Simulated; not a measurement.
# RbHgSe3, r2SCAN: a self-consistent calculation at fixed positions

Program: an electronic-structure code (development build), plane waves with its own PAW datasets. The cell is a known structure type with other elements put in, at an estimated volume. It was generated, and needn't be a real material.

## Input

Lengths are in Å, energies in eV and positions fractional. Keys for the starting density, mixing and convergence are left out.

```yaml
crystal:
  lattice:
    - [4.990826, 0.0, 0.0]
    - [0.0, 4.990826, 0.0]
    - [0.0, 0.0, 4.990826]
  atoms:
    - { symbol: Rb, position: [0.0, 0.0, 0.0] }
    - { symbol: Hg, position: [0.5, 0.5, 0.5] }
    - { symbol: Se, position: [0.0, 0.5, 0.5] }
    - { symbol: Se, position: [0.5, 0.0, 0.5] }
    - { symbol: Se, position: [0.5, 0.5, 0.0] }
kpoints:
  mp_grid: { grid: [4, 4, 4], shift: [0.5, 0.5, 0.5] }
magnetization:
  spin_polarized: false
scf:
  occupations: { method: gaussian, width: 0.1531 }
  lower_state_search: "off"
hamiltonian:
  pseudopotentials: { kind: paw }
  xc: r2scan
basis:
  ecutwfc: 500
```

## Result

- Free energy: -33539.8047 eV per cell, -6707.9609 eV per atom (its zero depends on the PAW datasets)
- Energy extrapolated to zero smearing: -33539.7784 eV per cell
- Valence electrons: 77
- k-points at the start of the run: 4
- Spin: not polarised

Electrons near each atom are the smooth valence density's integral over a sphere (radii in Å: Rb 1.40, Hg 1.40, Se 1.40). The spheres may overlap, only waves up to 11 Å⁻¹ are summed, and the values aren't ionic charges.

| Atom | Electrons |
|---|---|
| Rb 1 | 7.51 |
| Hg 2 | 18.98 |
| Se 3 | 15.08 |
| Se 4 | 15.08 |
| Se 5 | 15.08 |

Long-wave Fourier components of the smooth valence density, as its integral over the cell times exp(-iG·r), in electrons:

| h k l | d, Å | Re | Im |
|---|---|---|---|
| 0 0 1 | 4.991 | -23.6 | 0.00 |
| 0 1 0 | 4.991 | -23.6 | 0.00 |
| 1 0 0 | 4.991 | -23.6 | 0.00 |
| 0 1 1 | 3.529 | 6.93 | 0.00 |
| 0 1 -1 | 3.529 | 6.93 | 0.00 |
| 1 0 1 | 3.529 | 6.93 | 0.00 |
| 1 0 -1 | 3.529 | 6.93 | 0.00 |
| 1 1 0 | 3.529 | 6.93 | 0.00 |
| 1 -1 0 | 3.529 | 6.93 | 0.00 |
| 1 1 1 | 2.881 | 23.6 | 0.00 |
| 1 1 -1 | 2.881 | 23.6 | 0.00 |
| 1 -1 1 | 2.881 | 23.6 | 0.00 |
| 1 -1 -1 | 2.881 | 23.6 | 0.00 |
| 0 0 2 | 2.495 | 42.1 | 0.00 |

This state isn't known to be the ground state.
